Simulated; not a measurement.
# IrRb2F6, PBEsol: a self-consistent calculation at fixed positions

Program: an electronic-structure code (development build), plane waves with its own PAW datasets. The cell is strained, with displaced atoms. It was generated, and needn't be a real material.

## Input

Lengths are in Å, energies in eV and positions fractional. Keys for the starting density, mixing and convergence are left out.

```yaml
crystal:
  lattice:
    - [2.994913, 5.110633, 0.18729]
    - [-3.115128, 5.180039, 0.033333]
    - [0.12359, 0.102253, 4.743624]
  atoms:
    - { symbol: Ir, position: [0.012076, 0.009775, 0.490936] }
    - { symbol: Rb, position: [0.675003, 0.665366, 0.189191] }
    - { symbol: Rb, position: [0.336176, 0.329158, 0.785919] }
    - { symbol: F, position: [0.137432, 0.159618, 0.315391] }
    - { symbol: F, position: [0.69536, 0.151829, 0.293092] }
    - { symbol: F, position: [0.148883, 0.680434, 0.273973] }
    - { symbol: F, position: [0.306872, 0.850575, 0.727208] }
    - { symbol: F, position: [0.842152, 0.841724, 0.696709] }
    - { symbol: F, position: [0.852233, 0.290176, 0.687426] }
kpoints:
  mp_grid: { grid: [4, 4, 4], shift: [0.5, 0.0, 0.5] }
magnetization:
  spin_polarized: false
scf:
  occupations: { method: methfessel_paxton, width: 0.0147 }
  lower_state_search: "off"
hamiltonian:
  pseudopotentials: { kind: paw }
  xc: pbesol
basis:
  ecutwfc: 420
```

## Result

- Free energy: -23035.5719 eV per cell, -2559.5080 eV per atom (its zero depends on the PAW datasets)
- Energy extrapolated to zero smearing: -23035.5718 eV per cell
- Valence electrons: 77
- k-points at the start of the run: 32
- Spin: not polarised

Electrons near each atom are the smooth valence density's integral over a sphere (radii in Å: Ir 1.40, Rb 1.40, F 0.96). The spheres may overlap, only waves up to 11 Å⁻¹ are summed, and the values aren't ionic charges.

| Atom | Electrons |
|---|---|
| Ir 1 | 17.93 |
| Rb 2 | 7.45 |
| Rb 3 | 7.45 |
| F 4 | 7.05 |
| F 5 | 6.71 |
| F 6 | 6.69 |
| F 7 | 6.70 |
| F 8 | 6.72 |
| F 9 | 6.87 |

Long-wave Fourier components of the smooth valence density, as its integral over the cell times exp(-iG·r), in electrons:

| h k l | d, Å | Re | Im |
|---|---|---|---|
| 0 1 0 | 5.306 | 17.5 | -1.27 |
| 1 0 0 | 5.192 | 18.3 | -0.27 |
| 1 1 0 | 5.141 | 16.6 | -1.29 |
| 0 0 1 | 4.736 | -20.1 | -0.48 |
| 1 0 1 | 3.620 | -14.9 | -1.91 |
| 0 1 -1 | 3.573 | -15.7 | 2.78 |
| 1 1 1 | 3.562 | -13.9 | 0.98 |
| 0 1 1 | 3.494 | -14.9 | 4.48 |
| 1 1 -1 | 3.409 | -14.5 | 2.51 |
| 1 0 -1 | 3.389 | -16.7 | 1.64 |
| 1 -1 0 | 3.051 | 8.19 | 1.15 |
| 1 2 0 | 3.020 | 7.84 | -4.70 |
| 2 1 0 | 2.957 | 7.50 | -2.60 |
| 0 2 0 | 2.653 | -10.2 | -2.53 |

This state isn't known to be the ground state.
